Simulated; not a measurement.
# K7Te3, PBE: a self-consistent calculation at fixed positions

Program: an electronic-structure code (development build), plane waves with its own PAW datasets. The system is an isolated atom, molecule or cluster in a periodic box.

## Input

Lengths are in Å, energies in eV and positions fractional. Keys for the starting density, mixing and convergence are left out.

```yaml
crystal:
  lattice:
    - [18.552862, 0.0, 0.0]
    - [0.0, 18.552862, 0.0]
    - [0.0, 0.0, 18.552862]
  atoms:
    - { symbol: K, position: [0.5, 0.5, 0.5] }
    - { symbol: K, position: [0.5, 0.5, 0.291557951] }
    - { symbol: K, position: [0.708442049, 0.5, 0.5] }
    - { symbol: K, position: [0.5, 0.5, 0.708442049] }
    - { symbol: K, position: [0.291557951, 0.5, 0.5] }
    - { symbol: Te, position: [0.395778975, 0.395778975, 0.395778975] }
    - { symbol: Te, position: [0.395778975, 0.604221025, 0.604221025] }
    - { symbol: K, position: [0.5, 0.291557951, 0.5] }
    - { symbol: Te, position: [0.604221025, 0.395778975, 0.604221025] }
    - { symbol: K, position: [0.5, 0.708442049, 0.5] }
kpoints:
  mp_grid: { grid: [1, 1, 1], shift: [0.0, 0.0, 0.0] }
magnetization:
  spin_polarized: false
scf:
  occupations: { method: gaussian, width: 0.126 }
  lower_state_search: "off"
hamiltonian:
  pseudopotentials: { kind: paw }
  xc: pbe
basis:
  ecutwfc: 420
```

## Result

- Free energy: -31708.4159 eV per cell, -3170.8416 eV per atom (its zero depends on the PAW datasets)
- Energy extrapolated to zero smearing: -31708.3804 eV per cell
- Valence electrons: 111
- k-points at the start of the run: 1
- Spin: not polarised

Electrons near each atom are the smooth valence density's integral over a sphere (radii in Å: K 1.40, Te 1.40). The spheres may overlap, only waves up to 11 Å⁻¹ are summed, and the values aren't ionic charges.

| Atom | Electrons |
|---|---|
| K 1 | 7.88 |
| K 2 | 7.80 |
| K 3 | 7.80 |
| K 4 | 7.82 |
| K 5 | 7.82 |
| Te 6 | 14.11 |
| Te 7 | 14.11 |
| K 8 | 7.82 |
| Te 9 | 14.11 |
| K 10 | 7.80 |

Long-wave Fourier components of the smooth valence density, as its integral over the cell times exp(-iG·r), in electrons:

| h k l | d, Å | Re | Im |
|---|---|---|---|
| 0 0 1 | 18.553 | -86.2 | 9.86 |
| 0 1 0 | 18.553 | -86.2 | -9.86 |
| 1 0 0 | 18.553 | -86.2 | -9.86 |
| 0 1 1 | 13.119 | 58.4 | 0.00 |
| 0 1 -1 | 13.119 | 70.4 | 15.4 |
| 1 0 1 | 13.119 | 58.4 | 0.00 |
| 1 0 -1 | 13.119 | 70.4 | 15.4 |
| 1 1 0 | 13.119 | 70.4 | 15.4 |
| 1 -1 0 | 13.119 | 58.4 | 0.00 |
| 1 1 1 | 10.711 | -40.4 | 4.99 |
| 1 1 -1 | 10.711 | -59.0 | -28.9 |
| 1 -1 1 | 10.711 | -40.4 | -4.99 |
| 1 -1 -1 | 10.711 | -40.4 | 4.99 |
| 0 0 2 | 9.276 | 38.3 | -14.9 |

This state isn't known to be the ground state.
